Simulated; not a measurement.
# Pb2Pt4O8, PBE: a self-consistent calculation at fixed positions

Program: an electronic-structure code (development build), plane waves with its own PAW datasets. The cell is a slab in vacuum. It was generated, and needn't be a real material.

## Input

Lengths are in Å, energies in eV and positions fractional. Keys for the starting density, mixing and convergence are left out.

```yaml
crystal:
  lattice:
    - [6.099864, 0.0, 0.0]
    - [-1.777092, -5.335006, 0.0]
    - [0.0, 0.0, 15.902149]
  atoms:
    - { symbol: Pb, position: [0.08974, 0.976718, 0.168933] }
    - { symbol: Pb, position: [0.434295, 0.598922, 0.270938] }
    - { symbol: Pt, position: [0.542319, 0.463879, 0.039977] }
    - { symbol: Pt, position: [0.759368, 0.285443, 0.217503] }
    - { symbol: Pt, position: [0.540916, 0.948545, 0.039633] }
    - { symbol: Pt, position: [0.040563, 0.462925, 0.039547] }
    - { symbol: O, position: [0.699212, 0.046416, 0.321148] }
    - { symbol: O, position: [0.8237, 0.539037, 0.119748] }
    - { symbol: O, position: [0.878557, 0.079802, 0.039684] }
    - { symbol: O, position: [0.20823, 0.843201, 0.039838] }
    - { symbol: O, position: [0.511331, 0.013242, 0.164571] }
    - { symbol: O, position: [0.013876, 0.553173, 0.273465] }
    - { symbol: O, position: [0.230043, 0.175259, 0.318417] }
    - { symbol: O, position: [0.290783, 0.399234, 0.118654] }
kpoints:
  mp_grid: { grid: [3, 4, 1], shift: [0.0, 0.0, 0.0] }
magnetization:
  spin_polarized: false
scf:
  occupations: { method: fermi_dirac }
  lower_state_search: "off"
hamiltonian:
  pseudopotentials: { kind: paw }
  xc: pbe
basis:
  ecutwfc: 420
```

## Result

- Free energy: -78424.7053 eV per cell, -5601.7647 eV per atom (its zero depends on the PAW datasets)
- Energy extrapolated to zero smearing: -78424.4765 eV per cell
- Valence electrons: 148
- k-points at the start of the run: 7
- Spin: not polarised

Electrons near each atom are the smooth valence density's integral over a sphere (radii in Å: Pb 1.40, Pt 1.40, O 0.95). The spheres may overlap, only waves up to 11 Å⁻¹ are summed, and the values aren't ionic charges.

| Atom | Electrons |
|---|---|
| Pb 1 | 11.80 |
| Pb 2 | 11.73 |
| Pt 3 | 16.98 |
| Pt 4 | 17.13 |
| Pt 5 | 17.18 |
| Pt 6 | 17.03 |
| O 7 | 5.34 |
| O 8 | 5.64 |
| O 9 | 5.59 |
| O 10 | 5.63 |
| O 11 | 5.60 |
| O 12 | 5.47 |
| O 13 | 5.28 |
| O 14 | 5.61 |

Long-wave Fourier components of the smooth valence density, as the integral over the cell of the density times exp(-iG·r), in electrons:

| h k l | d, Å | Re | Im |
|---|---|---|---|
| 0 0 1 | 15.902 | 76.8 | -88.4 |
| 0 0 2 | 7.951 | 5.22 | -49.0 |
| 1 0 0 | 5.787 | -9.07 | 6.50 |
| 1 0 1 | 5.438 | -0.17 | 5.79 |
| 1 0 -1 | 5.438 | -10.4 | 0.42 |
| 0 1 0 | 5.335 | -9.97 | -14.0 |
| 0 0 3 | 5.301 | 26.4 | -16.3 |
| 0 1 1 | 5.058 | -20.2 | 2.04 |
| 0 1 -1 | 5.058 | 4.42 | -6.39 |
| 1 -1 0 | 4.739 | -20.3 | 7.92 |
| 1 0 2 | 4.679 | -2.35 | -5.11 |
| 1 0 -2 | 4.679 | -8.93 | -2.15 |
| 1 -1 1 | 4.542 | -11.0 | 12.2 |
| 1 -1 -1 | 4.542 | -15.8 | -9.47 |

This state isn't known to be the ground state.
